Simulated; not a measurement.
# YOsIrSi2, HSE06: a self-consistent calculation at fixed positions

Program: an electronic-structure code (development build), plane waves with its own PAW datasets. The cell is a crystal's, with a point defect. It was generated, and needn't be a real material.

## Input

Lengths are in Å, energies in eV and positions fractional. Keys for the starting density, mixing and convergence are left out.

```yaml
crystal:
  lattice:
    - [-0.001841, 4.109013, -0.013692]
    - [4.113766, -0.001841, -0.018984]
    - [2.078206, 2.069628, -4.901367]
  atoms:
    - { symbol: "Y", position: [0.005178, 0.008503, 0.99613] }
    - { symbol: Os, position: [0.687344, 0.253955, 0.504045] }
    - { symbol: Ir, position: [0.265032, 0.760649, 0.511999] }
    - { symbol: Si, position: [0.420601, 0.39272, 0.241685] }
    - { symbol: Si, position: [0.57832, 0.614016, 0.795973] }
kpoints:
  mp_grid: { grid: [3, 3, 3], shift: [0, 0, 0] }
magnetization:
  spin_polarized: false
scf:
  occupations: { method: fermi_dirac }
hamiltonian:
  pseudopotentials: { kind: paw }
  xc: hse06
basis:
  ecutwfc: 420
```

## Result

The hybrid ran on the mesh above. Its free energy and density were then corrected to a 5×5×4 mesh, by adding the change that a PBE run showed between the two meshes.

- Free energy: -28449.7629 eV per cell, -5689.9526 eV per atom (its zero depends on the PAW datasets)
- Valence electrons: 52
- k-points at the start of the run: 14
- Spin: not polarised

Electrons near each atom are the smooth valence density's integral over a sphere (radii in Å: Y 1.40, Os 1.40, Ir 1.40, Si 1.40). The spheres may overlap, only waves up to 11 Å⁻¹ are summed, and the values aren't ionic charges.

| Atom | Electrons |
|---|---|
| Y 1 | 8.86 |
| Os 2 | 15.24 |
| Ir 3 | 16.27 |
| Si 4 | 4.49 |
| Si 5 | 4.03 |

Long-wave Fourier components of the smooth valence density, as its integral over the cell times exp(-iG·r), in electrons:

| h k l | d, Å | Re | Im |
|---|---|---|---|
| 0 0 1 | 4.885 | -17.8 | 1.45 |
| 0 1 1 | 3.804 | 2.70 | -0.59 |
| 1 0 1 | 3.797 | 10.5 | 1.70 |
| 0 1 0 | 3.779 | 4.33 | 0.58 |
| 1 0 0 | 3.779 | -2.04 | -1.95 |
| 1 -1 0 | 2.909 | -10.8 | -3.24 |
| 1 1 1 | 2.906 | -10.8 | -1.35 |
| 0 1 2 | 2.565 | 6.10 | 0.43 |
| 1 0 2 | 2.560 | 0.41 | -1.15 |
| 1 0 -1 | 2.544 | 7.73 | 1.22 |
| 0 1 -1 | 2.542 | 4.84 | -1.06 |
| 1 1 2 | 2.510 | 18.7 | -0.29 |
| 1 -1 -1 | 2.501 | 19.1 | 3.61 |
| 1 -1 1 | 2.497 | 18.7 | 2.18 |

This state isn't known to be the ground state.
